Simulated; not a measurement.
# Cl2Mn2Pb2, PBE: a self-consistent calculation at fixed positions

Program: an electronic-structure code (development build), plane waves with its own PAW datasets. The cell is a known structure type with other elements put in, at an estimated volume. It was generated, and needn't be a real material.

## Input

Lengths are in Å, energies in eV and positions fractional. Keys for the starting density, mixing and convergence are left out.

```yaml
crystal:
  lattice:
    - [4.563921, 0.0, 0.0]
    - [0.0, 4.563921, 0.0]
    - [0.0, 0.0, 7.632625]
  atoms:
    - { symbol: Cl, position: [0.25, 0.25, 0.7285] }
    - { symbol: Cl, position: [0.75, 0.75, 0.2715] }
    - { symbol: Mn, position: [0.75, 0.25, 0.5] }
    - { symbol: Mn, position: [0.25, 0.75, 0.5] }
    - { symbol: Pb, position: [0.25, 0.25, 0.1678] }
    - { symbol: Pb, position: [0.75, 0.75, 0.8322] }
kpoints:
  mp_grid: { grid: [4, 4, 3], shift: [0.5, 0.5, 0.5] }
magnetization:
  spin_polarized: false
scf:
  occupations: { method: fermi_dirac, width: 0.0204 }
  lower_state_search: "off"
hamiltonian:
  pseudopotentials: { kind: paw }
  xc: pbe
basis:
  ecutwfc: 420
```

## Result

- Free energy: -33763.4023 eV per cell, -5627.2337 eV per atom (its zero depends on the PAW datasets)
- Energy extrapolated to zero smearing: -33763.3834 eV per cell
- Valence electrons: 72
- k-points at the start of the run: 6
- Spin: not polarised

Electrons near each atom are the smooth valence density's integral over a sphere (radii in Å: Cl 1.28, Mn 1.40, Pb 1.40). The spheres may overlap, only waves up to 11 Å⁻¹ are summed, and the values aren't ionic charges.

| Atom | Electrons |
|---|---|
| Cl 1 | 6.11 |
| Cl 2 | 6.11 |
| Mn 3 | 13.83 |
| Mn 4 | 13.83 |
| Pb 5 | 11.83 |
| Pb 6 | 11.83 |

Long-wave Fourier components of the smooth valence density, as its integral over the cell times exp(-iG·r), in electrons:

| h k l | d, Å | Re | Im |
|---|---|---|---|
| 0 0 1 | 7.633 | -17.5 | 0.00 |
| 0 1 1 | 3.917 | -7.09 | 0.00 |
| 0 1 -1 | 3.917 | 7.09 | 0.00 |
| 1 0 1 | 3.917 | -7.09 | 0.00 |
| 1 0 -1 | 3.917 | 7.09 | 0.00 |
| 0 0 2 | 3.816 | 5.33 | 0.00 |
| 1 1 0 | 3.227 | -2.13 | 0.00 |
| 1 -1 0 | 3.227 | 2.13 | 0.00 |
| 1 1 1 | 2.972 | -27.0 | 0.00 |
| 1 1 -1 | 2.972 | -27.0 | 0.00 |
| 1 -1 1 | 2.972 | 27.0 | 0.00 |
| 1 -1 -1 | 2.972 | 27.0 | 0.00 |
| 0 1 2 | 2.928 | -14.1 | 0.00 |
| 0 1 -2 | 2.928 | 14.1 | 0.00 |

This state isn't known to be the ground state.
